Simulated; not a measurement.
# LaSe, PBE: a self-consistent calculation at fixed positions

Program: an electronic-structure code (development build), plane waves with its own PAW datasets. The cell is a known structure type with other elements put in, at an estimated volume. It was generated, and needn't be a real material.

## Input

Lengths are in Å, energies in eV and positions fractional. Keys for the starting density, mixing and convergence are left out.

```yaml
crystal:
  lattice:
    - [0.0, 3.125272, 3.125272]
    - [3.125272, 0.0, 3.125272]
    - [3.125272, 3.125272, 0.0]
  atoms:
    - { symbol: La, position: [0.0, 0.0, 0.0] }
    - { symbol: Se, position: [0.5, 0.5, 0.5] }
kpoints:
  mp_grid: { grid: [5, 5, 5], shift: [0.0, 0.0, 0.0] }
magnetization:
  spin_polarized: false
scf:
  occupations: { method: gaussian, width: 0.2322 }
  lower_state_search: "off"
hamiltonian:
  pseudopotentials: { kind: paw }
  xc: pbe
basis:
  ecutwfc: 420
```

## Result

- Free energy: -11723.1344 eV per cell, -5861.5672 eV per atom (its zero depends on the PAW datasets)
- Energy extrapolated to zero smearing: -11723.1161 eV per cell
- Valence electrons: 27
- k-points at the start of the run: 10
- Spin: not polarised

Electrons near each atom are the smooth valence density's integral over a sphere (radii in Å: La 1.40, Se 1.40). The spheres may overlap, only waves up to 11 Å⁻¹ are summed, and the values aren't ionic charges.

| Atom | Electrons |
|---|---|
| La 1 | 8.19 |
| Se 2 | 15.09 |

Long-wave Fourier components of the smooth valence density, as its integral over the cell times exp(-iG·r), in electrons:

| h k l | d, Å | Re | Im |
|---|---|---|---|
| 1 1 1 | 3.609 | -6.92 | 0.00 |
| 0 0 1 | 3.609 | -6.92 | 0.00 |
| 0 1 0 | 3.609 | -6.92 | 0.00 |
| 1 0 0 | 3.609 | -6.92 | 0.00 |
| 0 1 1 | 3.125 | 15.4 | 0.00 |
| 1 0 1 | 3.125 | 15.4 | 0.00 |
| 1 1 0 | 3.125 | 15.4 | 0.00 |
| 1 2 1 | 2.210 | 10.6 | 0.00 |
| 2 1 1 | 2.210 | 10.6 | 0.00 |
| 0 1 -1 | 2.210 | 10.6 | 0.00 |
| 1 0 -1 | 2.210 | 10.6 | 0.00 |
| 1 1 2 | 2.210 | 10.6 | 0.00 |
| 1 -1 0 | 2.210 | 10.6 | 0.00 |
| 0 2 1 | 1.885 | -6.13 | 0.00 |

This state isn't known to be the ground state.
